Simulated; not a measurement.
# Ba2Hg, a composed functional: a self-consistent calculation at fixed positions

Program: an electronic-structure code (development build), plane waves with its own PAW datasets. The cell matches entry 1542139 of the Crystallography Open Database, at 1.020 times its volume per atom.

## Input

Lengths are in Å, energies in eV and positions fractional. Keys for the starting density, mixing and convergence are left out.

```yaml
crystal:
  lattice:
    - [0.0, 4.227513, 0.0]
    - [4.227513, 0.0, 0.0]
    - [2.113756, 2.113756, -7.644752]
  atoms:
    - { symbol: Ba, position: [0.37, 0.37, 0.26] }
    - { symbol: Ba, position: [0.63, 0.63, 0.74] }
    - { symbol: Hg, position: [0.0, 0.0, 0.0] }
kpoints:
  mp_grid: { grid: [5, 5, 3], shift: [0.5, 0.5, 0.5] }
magnetization:
  spin_polarized: false
scf:
  occupations: { method: fermi_dirac }
  lower_state_search: "off"
hamiltonian:
  pseudopotentials: { kind: paw }
  xc:
    exchange: { pbe: { weight: 1.0, kappa: 0.493, mu: 0.196 } }
    correlation: pbe
basis:
  ecutwfc: 420
```

## Result

- Free energy: -25596.6484 eV per cell, -8532.2161 eV per atom (its zero depends on the PAW datasets)
- Energy extrapolated to zero smearing: -25596.5922 eV per cell
- Valence electrons: 40
- k-points at the start of the run: 24
- Spin: not polarised

Electrons near each atom are the smooth valence density's integral over a sphere (radii in Å: Ba 1.40, Hg 1.40). The spheres may overlap, only waves up to 11 Å⁻¹ are summed, and the values aren't ionic charges.

| Atom | Electrons |
|---|---|
| Ba 1 | 7.34 |
| Ba 2 | 7.34 |
| Hg 3 | 18.57 |

Long-wave Fourier components of the smooth valence density, as its integral over the cell times exp(-iG·r), in electrons:

| h k l | d, Å | Re | Im |
|---|---|---|---|
| 0 0 1 | 7.645 | 17.5 | 0.00 |
| 0 1 0 | 4.075 | 8.18 | 0.00 |
| 0 1 1 | 4.075 | 8.18 | 0.00 |
| 1 0 0 | 4.075 | 8.18 | 0.00 |
| 1 0 1 | 4.075 | 8.18 | 0.00 |
| 0 0 2 | 3.822 | 5.14 | 0.00 |
| 0 1 2 | 3.254 | 19.2 | 0.00 |
| 0 1 -1 | 3.254 | 19.2 | 0.00 |
| 1 0 2 | 3.254 | 19.2 | 0.00 |
| 1 0 -1 | 3.254 | 19.2 | 0.00 |
| 1 -1 0 | 2.989 | 19.2 | 0.00 |
| 1 1 1 | 2.989 | 19.2 | 0.00 |
| 1 -1 1 | 2.784 | 11.2 | 0.00 |
| 1 -1 -1 | 2.784 | 11.2 | 0.00 |

This state isn't known to be the ground state.
